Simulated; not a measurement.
# CaO, PBEsol with spin-orbit coupling: a self-consistent calculation at fixed positions

Program: an electronic-structure code (development build), plane waves with its own PAW datasets. The cell matches entry 9006697 of the Crystallography Open Database, at 1.038 times its volume per atom.

## Input

Lengths are in Å, energies in eV and positions fractional. Keys for the starting density, mixing and convergence are left out.

```yaml
crystal:
  lattice:
    - [0.0, 2.44646569, 2.44646569]
    - [2.44646569, 0.0, 2.44646569]
    - [2.44646569, 2.44646569, 0.0]
  atoms:
    - { symbol: Ca, position: [0.0, 0.0, 0.0] }
    - { symbol: O, position: [0.5, 0.5, 0.5] }
kpoints:
  mp_grid: { grid: [6, 6, 6], shift: [0.0, 0.0, 0.0] }
magnetization:
  noncollinear: true
  spin_orbit: true
scf:
  occupations: { method: fermi_dirac }
hamiltonian:
  pseudopotentials: { kind: paw_fr }
  xc: pbesol
basis:
  ecutwfc: 420
```

## Result

- Free energy: -2358.0853 eV per cell, -1179.0426 eV per atom (its zero depends on the PAW datasets)
- Energy extrapolated to zero smearing: -2358.0853 eV per cell
- Valence electrons: 16
- k-points at the start of the run: 16
- Spin: spinor wavefunctions, with every site's spin moment under 0.01 μB

Electrons near each atom are the smooth valence density's integral over a sphere (radii in Å: Ca 1.40, O 0.95). The spheres may overlap, only waves up to 11 Å⁻¹ are summed, and the values aren't ionic charges.

| Atom | Electrons |
|---|---|
| Ca 1 | 8.59 |
| O 2 | 5.61 |

Long-wave Fourier components of the smooth valence density, as its integral over the cell times exp(-iG·r), in electrons:

| h k l | d, Å | Re | Im |
|---|---|---|---|
| 0 0 1 | 2.825 | 0.99 | 0.00 |
| 0 1 0 | 2.825 | 0.99 | 0.00 |
| 1 0 0 | 2.825 | 0.99 | 0.00 |
| 1 1 1 | 2.825 | 0.99 | 0.00 |
| 0 1 1 | 2.446 | 8.53 | 0.00 |
| 1 0 1 | 2.446 | 8.53 | 0.00 |
| 1 1 0 | 2.446 | 8.53 | 0.00 |
| 0 1 -1 | 1.730 | 5.08 | 0.00 |
| 1 0 -1 | 1.730 | 5.08 | 0.00 |
| 1 1 2 | 1.730 | 5.08 | 0.00 |
| 1 2 1 | 1.730 | 5.08 | 0.00 |
| 1 -1 0 | 1.730 | 5.08 | 0.00 |
| 2 1 1 | 1.730 | 5.08 | 0.00 |
| 0 1 2 | 1.475 | 0.25 | 0.00 |

This state isn't known to be the ground state.
